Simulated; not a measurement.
# NaF3, r2SCAN: a self-consistent calculation at fixed positions

Program: an electronic-structure code (development build), plane waves with its own PAW datasets. The system is an isolated atom, molecule or cluster in a periodic box.

## Input

Lengths are in Å, energies in eV and positions fractional. Keys for the starting density, mixing and convergence are left out.

```yaml
crystal:
  lattice:
    - [15.336307, 0.0, 0.0]
    - [0.0, 15.336307, 0.0]
    - [0.0, 0.0, 15.336307]
  atoms:
    - { symbol: Na, position: [0.5, 0.5, 0.5] }
    - { symbol: F, position: [0.622732132, 0.5, 0.550420423] }
    - { symbol: F, position: [0.438633934, 0.606289144, 0.550420423] }
    - { symbol: F, position: [0.438633934, 0.393710856, 0.550420423] }
kpoints:
  mp_grid: { grid: [1, 1, 1], shift: [0.0, 0.0, 0.0] }
magnetization:
  spin_polarized: false
scf:
  occupations: { method: fermi_dirac }
  lower_state_search: "off"
hamiltonian:
  pseudopotentials: { kind: paw }
  xc: r2scan
basis:
  ecutwfc: 500
```

## Result

- Free energy: -3910.9277 eV per cell, -977.7319 eV per atom (its zero depends on the PAW datasets)
- Energy extrapolated to zero smearing: -3910.6500 eV per cell
- Valence electrons: 30
- k-points at the start of the run: 1
- Spin: not polarised

Electrons near each atom are the smooth valence density's integral over a sphere (radii in Å: Na 1.40, F 0.96). The spheres may overlap, only waves up to 11 Å⁻¹ are summed, and the values aren't ionic charges.

| Atom | Electrons |
|---|---|
| Na 1 | 8.64 |
| F 2 | 6.44 |
| F 3 | 6.44 |
| F 4 | 6.44 |

Long-wave Fourier components of the smooth valence density, as its integral over the cell times exp(-iG·r), in electrons:

| h k l | d, Å | Re | Im |
|---|---|---|---|
| 0 0 1 | 15.336 | -28.6 | 6.71 |
| 0 1 0 | 15.336 | -26.6 | 0.00 |
| 1 0 0 | 15.336 | -26.6 | -0.40 |
| 0 1 1 | 10.844 | 25.4 | -5.68 |
| 0 1 -1 | 10.844 | 25.4 | 5.68 |
| 1 0 1 | 10.844 | 25.5 | -5.31 |
| 1 0 -1 | 10.844 | 25.3 | 6.05 |
| 1 1 0 | 10.844 | 23.5 | -0.75 |
| 1 -1 0 | 10.844 | 23.5 | -0.75 |
| 1 1 1 | 8.854 | -22.2 | 5.46 |
| 1 1 -1 | 8.854 | -22.7 | -4.04 |
| 1 -1 1 | 8.854 | -22.2 | 5.46 |
| 1 -1 -1 | 8.854 | -22.7 | -4.04 |
| 0 0 2 | 7.668 | 24.7 | -12.3 |

This state isn't known to be the ground state.
